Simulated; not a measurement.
# SeBeO4, PBE: a self-consistent calculation at fixed positions

Program: an electronic-structure code (development build), plane waves with its own PAW datasets. The cell is a known structure type with other elements put in, at an estimated volume, with no exact symmetry. It was generated, and needn't be a real material.

## Input

Lengths are in Å, energies in eV and positions fractional. Keys for the starting density, mixing and convergence are left out.

```yaml
crystal:
  lattice:
    - [0.00360392, 4.60555632, -0.00204919]
    - [4.60286595, 0.00360392, -0.00088842]
    - [2.30391732, 2.30615445, -3.53483806]
  atoms:
    - { symbol: Se, position: [0.972101, 0.006439, 0.014232] }
    - { symbol: Be, position: [0.750407, 0.267285, 0.521636] }
    - { symbol: O, position: [0.345681, 0.991236, 0.756919] }
    - { symbol: O, position: [0.006577, 0.112492, 0.289527] }
    - { symbol: O, position: [0.891203, 0.241601, 0.748349] }
    - { symbol: O, position: [0.738186, 0.634035, 0.261016] }
kpoints:
  mp_grid: { grid: [5, 5, 5], shift: [0.5, 0.0, 0.5] }
magnetization:
  spin_polarized: false
scf:
  occupations: { method: fermi_dirac }
  lower_state_search: "off"
hamiltonian:
  pseudopotentials: { kind: paw }
  xc: pbe
basis:
  ecutwfc: 420
```

## Result

- Free energy: -7827.1238 eV per cell, -1304.5206 eV per atom (its zero depends on the PAW datasets)
- Energy extrapolated to zero smearing: -7827.1238 eV per cell
- Valence electrons: 42
- k-points at the start of the run: 63
- Spin: not polarised

Electrons near each atom are the smooth valence density's integral over a sphere (radii in Å: Se 1.40, Be 1.31, O 0.95). The spheres may overlap, only waves up to 11 Å⁻¹ are summed, and the values aren't ionic charges.

| Atom | Electrons |
|---|---|
| Se 1 | 19.96 |
| Be 2 | 5.01 |
| O 3 | 5.94 |
| O 4 | 5.82 |
| O 5 | 6.30 |
| O 6 | 6.08 |

Long-wave Fourier components of the smooth valence density, as its integral over the cell times exp(-iG·r), in electrons:

| h k l | d, Å | Re | Im |
|---|---|---|---|
| 1 0 1 | 3.860 | 16.2 | -3.81 |
| 0 1 1 | 3.858 | 16.9 | 4.84 |
| 1 0 0 | 3.857 | 17.5 | 6.67 |
| 0 1 0 | 3.856 | 17.6 | -5.52 |
| 0 0 1 | 3.533 | 9.37 | -0.76 |
| 1 1 1 | 3.258 | 10.7 | 2.15 |
| 1 -1 0 | 3.253 | 11.9 | 2.36 |
| 1 1 2 | 2.396 | 10.6 | 11.3 |
| 1 1 0 | 2.394 | 9.92 | -10.2 |
| 1 -1 1 | 2.394 | 8.02 | -9.88 |
| 1 -1 -1 | 2.393 | 7.96 | 12.7 |
| 2 0 1 | 2.303 | 0.29 | 1.96 |
| 0 2 1 | 2.301 | 1.95 | -0.60 |
| 1 0 2 | 2.098 | 4.63 | -1.22 |

This state isn't known to be the ground state.
